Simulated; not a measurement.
# BaCuP2O8, a composed functional: a self-consistent calculation at fixed positions

Program: an electronic-structure code (development build), plane waves with its own PAW datasets. The cell is a known structure type with other elements put in, at an estimated volume. It was generated, and needn't be a real material.

## Input

Lengths are in Å, energies in eV and positions fractional. Keys for the starting density, mixing and convergence are left out.

```yaml
crystal:
  lattice:
    - [4.03929717, 2.59531292, 0.0]
    - [4.03929717, -2.59531292, 0.0]
    - [0.64054193, 0.0, -7.66324091]
  atoms:
    - { symbol: Ba, position: [0.0, 0.0, 0.0] }
    - { symbol: Cu, position: [0.0, 0.0, 0.5] }
    - { symbol: P, position: [0.6294, 0.6294, 0.7101] }
    - { symbol: P, position: [0.3706, 0.3706, 0.2899] }
    - { symbol: O, position: [0.2852, 0.7632, 0.6877] }
    - { symbol: O, position: [0.2368, 0.7148, 0.3123] }
    - { symbol: O, position: [0.7148, 0.2368, 0.3123] }
    - { symbol: O, position: [0.7632, 0.2852, 0.6877] }
    - { symbol: O, position: [0.7652, 0.7652, 0.5608] }
    - { symbol: O, position: [0.2348, 0.2348, 0.4392] }
    - { symbol: O, position: [0.6862, 0.6862, 0.8878] }
    - { symbol: O, position: [0.3138, 0.3138, 0.1122] }
kpoints:
  mp_grid: { grid: [4, 4, 3], shift: [0.5, 0.5, 0.5] }
magnetization:
  spin_polarized: false
scf:
  occupations: { method: fermi_dirac }
  lower_state_search: "off"
hamiltonian:
  pseudopotentials: { kind: paw }
  xc:
    exchange: { pbe: { weight: 1.0, kappa: 1.142, mu: 0.2415 } }
    correlation: pbe
basis:
  ecutwfc: 420
```

## Result

- Free energy: -18703.9814 eV per cell, -1558.6651 eV per atom (its zero depends on the PAW datasets)
- Energy extrapolated to zero smearing: -18703.8637 eV per cell
- Valence electrons: 87
- k-points at the start of the run: 16
- Spin: not polarised

Electrons near each atom are the smooth valence density's integral over a sphere (radii in Å: Ba 1.40, Cu 1.40, P 1.39, O 0.95). The spheres may overlap, only waves up to 11 Å⁻¹ are summed, and the values aren't ionic charges.

| Atom | Electrons |
|---|---|
| Ba 1 | 7.36 |
| Cu 2 | 19.15 |
| P 3 | 10.41 |
| P 4 | 10.41 |
| O 5 | 5.89 |
| O 6 | 5.89 |
| O 7 | 5.89 |
| O 8 | 5.89 |
| O 9 | 5.87 |
| O 10 | 5.87 |
| O 11 | 5.93 |
| O 12 | 5.93 |

Long-wave Fourier components of the smooth valence density, as its integral over the cell times exp(-iG·r), in electrons:

| h k l | d, Å | Re | Im |
|---|---|---|---|
| 0 0 1 | 7.663 | -22.6 | 0.00 |
| 0 1 0 | 4.362 | 13.6 | 0.00 |
| 1 0 0 | 4.362 | 13.6 | 0.00 |
| 1 1 0 | 4.025 | 23.1 | 0.00 |
| 0 1 1 | 3.867 | -26.7 | 0.00 |
| 1 0 1 | 3.867 | -26.7 | 0.00 |
| 0 0 2 | 3.832 | 11.0 | 0.00 |
| 0 1 -1 | 3.720 | -0.21 | 0.00 |
| 1 0 -1 | 3.720 | -0.21 | 0.00 |
| 1 1 1 | 3.692 | -0.33 | 0.00 |
| 1 1 -1 | 3.447 | -27.1 | 0.00 |
| 0 1 2 | 2.946 | 19.2 | 0.00 |
| 1 0 2 | 2.946 | 19.2 | 0.00 |
| 1 1 2 | 2.898 | 0.69 | 0.00 |

This state isn't known to be the ground state.
